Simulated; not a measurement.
# K2OsCl6, PBE: a self-consistent calculation at fixed positions

Program: an electronic-structure code (development build), plane waves with its own PAW datasets. The cell is strained, with displaced atoms. It was generated, and needn't be a real material.

## Input

Lengths are in Å, energies in eV and positions fractional. Keys for the starting density, mixing and convergence are left out.

```yaml
crystal:
  lattice:
    - [-0.043717, 4.658377, 4.732417]
    - [4.720882, -0.024096, 4.712795]
    - [4.740949, 4.658822, -0.044163]
  atoms:
    - { symbol: K, position: [0.251035, 0.253347, 0.225027] }
    - { symbol: K, position: [0.719772, 0.797134, 0.76459] }
    - { symbol: Os, position: [0.969919, 0.036189, 0.963729] }
    - { symbol: Cl, position: [0.754434, 0.263983, 0.232693] }
    - { symbol: Cl, position: [0.253758, 0.73664, 0.229245] }
    - { symbol: Cl, position: [0.228325, 0.781524, 0.756985] }
    - { symbol: Cl, position: [0.735523, 0.279847, 0.749598] }
    - { symbol: Cl, position: [0.224514, 0.253601, 0.76795] }
    - { symbol: Cl, position: [0.719473, 0.771066, 0.248369] }
kpoints:
  mp_grid: { grid: [4, 4, 4], shift: [0.5, 0.5, 0.5] }
magnetization:
  spin_polarized: false
scf:
  occupations: { method: fermi_dirac }
  lower_state_search: "off"
hamiltonian:
  pseudopotentials: { kind: paw }
  xc: pbe
basis:
  ecutwfc: 420
```

## Result

- Free energy: -20946.1782 eV per cell, -2327.3531 eV per atom (its zero depends on the PAW datasets)
- Energy extrapolated to zero smearing: -20946.0416 eV per cell
- Valence electrons: 76
- k-points at the start of the run: 32
- Spin: not polarised

Electrons near each atom are the smooth valence density's integral over a sphere (radii in Å: K 1.40, Os 1.40, Cl 1.28). The spheres may overlap, only waves up to 11 Å⁻¹ are summed, and the values aren't ionic charges.

| Atom | Electrons |
|---|---|
| K 1 | 7.82 |
| K 2 | 7.82 |
| Os 3 | 15.16 |
| Cl 4 | 6.26 |
| Cl 5 | 6.21 |
| Cl 6 | 6.35 |
| Cl 7 | 6.45 |
| Cl 8 | 6.32 |
| Cl 9 | 6.22 |

Long-wave Fourier components of the smooth valence density, as the integral over the cell of the density times exp(-iG·r), in electrons:

| h k l | d, Å | Re | Im |
|---|---|---|---|
| 0 0 1 | 5.477 | 16.9 | 2.87 |
| 1 0 0 | 5.476 | 11.6 | 2.28 |
| 0 1 0 | 5.447 | 14.5 | -3.20 |
| 1 1 1 | 5.410 | 12.4 | 2.45 |
| 0 1 1 | 4.752 | 9.87 | 1.64 |
| 1 1 0 | 4.744 | 9.39 | -1.74 |
| 1 0 1 | 4.671 | 8.29 | 4.52 |
| 1 0 -1 | 3.380 | 12.8 | -2.05 |
| 1 -1 0 | 3.340 | 11.4 | 6.48 |
| 0 1 -1 | 3.337 | 11.5 | -6.75 |
| 1 2 1 | 3.335 | 12.0 | -0.57 |
| 1 1 2 | 3.323 | 11.7 | 3.29 |
| 2 1 1 | 3.320 | 12.2 | 1.86 |
| 1 -1 -1 | 2.874 | 8.71 | 2.07 |

This state isn't known to be the ground state.
